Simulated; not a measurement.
# Tl2Cl2, a composed functional: a self-consistent calculation at fixed positions

Program: an electronic-structure code (development build), plane waves with its own PAW datasets. The cell is strained, with displaced atoms. It was generated, and needn't be a real material.

## Input

Lengths are in Å, energies in eV and positions fractional. Keys for the starting density, mixing and convergence are left out.

```yaml
crystal:
  lattice:
    - [7.881276, -0.015086, 0.017125]
    - [-0.007543, 3.874936, -0.035049]
    - [0.008562, -0.035049, 3.841158]
  atoms:
    - { symbol: Tl, position: [0.014941, 0.076139, 0.077729] }
    - { symbol: Tl, position: [0.504454, 0.020828, 0.901333] }
    - { symbol: Cl, position: [0.249621, 0.53028, 0.522897] }
    - { symbol: Cl, position: [0.750095, 0.48806, 0.569981] }
kpoints:
  mp_grid: { grid: [3, 5, 5], shift: [0.5, 0.0, 0.5] }
magnetization:
  spin_polarized: false
scf:
  occupations: { method: gaussian, width: 0.012 }
  lower_state_search: "off"
hamiltonian:
  pseudopotentials: { kind: paw }
  xc: { exchange: b88, correlation: lyp }
basis:
  ecutwfc: 420
```

## Result

- Free energy: -25117.3431 eV per cell, -6279.3358 eV per atom (its zero depends on the PAW datasets)
- Energy extrapolated to zero smearing: -25117.3431 eV per cell
- Valence electrons: 40
- k-points at the start of the run: 38
- Spin: not polarised

Electrons near each atom are the smooth valence density's integral over a sphere (radii in Å: Tl 1.40, Cl 1.28). The spheres may overlap, only waves up to 11 Å⁻¹ are summed, and the values aren't ionic charges.

| Atom | Electrons |
|---|---|
| Tl 1 | 11.12 |
| Tl 2 | 11.14 |
| Cl 3 | 6.18 |
| Cl 4 | 6.18 |

Long-wave Fourier components of the smooth valence density, as its integral over the cell times exp(-iG·r), in electrons:

| h k l | d, Å | Re | Im |
|---|---|---|---|
| 1 0 0 | 7.881 | -0.04 | -0.76 |
| 2 0 0 | 3.941 | 7.64 | -2.11 |
| 0 1 0 | 3.874 | 6.82 | -4.53 |
| 0 0 1 | 3.841 | 5.67 | 3.62 |
| 1 -1 0 | 3.482 | -1.68 | 2.07 |
| 1 1 0 | 3.472 | -0.03 | -3.09 |
| 1 0 1 | 3.458 | -1.19 | -8.34 |
| 1 0 -1 | 3.447 | 2.15 | 8.09 |
| 2 -1 0 | 2.768 | 18.6 | 2.66 |
| 2 1 0 | 2.757 | 17.3 | -5.37 |
| 2 0 1 | 2.756 | 16.1 | -2.32 |
| 0 1 -1 | 2.753 | 16.7 | -2.81 |
| 2 0 -1 | 2.744 | 16.7 | -0.26 |
| 0 1 1 | 2.703 | 14.6 | -4.22 |

This state isn't known to be the ground state.
